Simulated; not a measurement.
# O8B4Cl2Zr2, r2SCAN: a self-consistent calculation at fixed positions

Program: an electronic-structure code (development build), plane waves with its own PAW datasets. The cell is a known structure type with other elements put in, at an estimated volume. It was generated, and needn't be a real material.

## Input

Lengths are in Å, energies in eV and positions fractional. Keys for the starting density, mixing and convergence are left out.

```yaml
crystal:
  lattice:
    - [4.005262, 0.0, 0.0]
    - [1.923759, 5.959283, 0.0]
    - [0.103044, 1.08851, 7.670938]
  atoms:
    - { symbol: O, position: [0.5232, 0.6249, 0.1813] }
    - { symbol: O, position: [0.4768, 0.3751, 0.8187] }
    - { symbol: B, position: [0.4369, 0.4376, 0.1923] }
    - { symbol: B, position: [0.5631, 0.5624, 0.8077] }
    - { symbol: O, position: [0.6348, 0.2359, 0.2072] }
    - { symbol: O, position: [0.3652, 0.7641, 0.7928] }
    - { symbol: B, position: [0.8375, 0.6491, 0.1466] }
    - { symbol: B, position: [0.1625, 0.3509, 0.8534] }
    - { symbol: O, position: [0.1009, 0.464, 0.1761] }
    - { symbol: O, position: [0.8991, 0.536, 0.8239] }
    - { symbol: O, position: [0.8383, 0.8465, 0.081] }
    - { symbol: O, position: [0.1617, 0.1535, 0.919] }
    - { symbol: Cl, position: [0.853, 0.79676, 0.45737] }
    - { symbol: Cl, position: [0.147, 0.20324, 0.54263] }
    - { symbol: Zr, position: [0.21524, 0.03111, 0.22261] }
    - { symbol: Zr, position: [0.78476, 0.96889, 0.77739] }
kpoints:
  mp_grid: { grid: [5, 3, 3], shift: [0.0, 0.5, 0.0] }
magnetization:
  spin_polarized: false
scf:
  occupations: { method: fermi_dirac }
  lower_state_search: "off"
hamiltonian:
  pseudopotentials: { kind: paw }
  xc: r2scan
basis:
  ecutwfc: 500
```

## Result

- Free energy: -15747.9716 eV per cell, -984.2482 eV per atom (its zero depends on the PAW datasets)
- Energy extrapolated to zero smearing: -15747.8480 eV per cell
- Valence electrons: 98
- k-points at the start of the run: 23
- Spin: not polarised

Electrons near each atom are the smooth valence density's integral over a sphere (radii in Å: O 0.95, B 1.15, Cl 1.28, Zr 1.40). The spheres may overlap, only waves up to 11 Å⁻¹ are summed, and the values aren't ionic charges.

| Atom | Electrons |
|---|---|
| O 1 | 6.21 |
| O 2 | 6.21 |
| B 3 | 6.50 |
| B 4 | 6.50 |
| O 5 | 6.02 |
| O 6 | 6.02 |
| B 7 | 6.39 |
| B 8 | 6.39 |
| O 9 | 6.25 |
| O 10 | 6.25 |
| O 11 | 6.01 |
| O 12 | 6.01 |
| Cl 13 | 6.26 |
| Cl 14 | 6.26 |
| Zr 15 | 9.70 |
| Zr 16 | 9.70 |

Long-wave Fourier components of the smooth valence density, as its integral over the cell times exp(-iG·r), in electrons:

| h k l | d, Å | Re | Im |
|---|---|---|---|
| 0 0 1 | 7.671 | 19.3 | 0.00 |
| 0 1 0 | 5.900 | 3.83 | 0.00 |
| 0 1 1 | 5.031 | -5.95 | 0.00 |
| 0 1 -1 | 4.388 | -3.97 | 0.00 |
| 0 0 2 | 3.836 | -25.0 | 0.00 |
| 1 0 0 | 3.810 | 4.24 | 0.00 |
| 1 1 0 | 3.775 | -6.19 | 0.00 |
| 1 1 1 | 3.469 | -1.61 | 0.00 |
| 1 0 -1 | 3.455 | 0.81 | 0.00 |
| 0 1 2 | 3.445 | 6.38 | 0.00 |
| 1 0 1 | 3.371 | -4.87 | 0.00 |
| 1 1 -1 | 3.310 | 2.52 | 0.00 |
| 0 1 -2 | 3.027 | 2.67 | 0.00 |
| 0 2 0 | 2.950 | 1.68 | 0.00 |

This state isn't known to be the ground state.
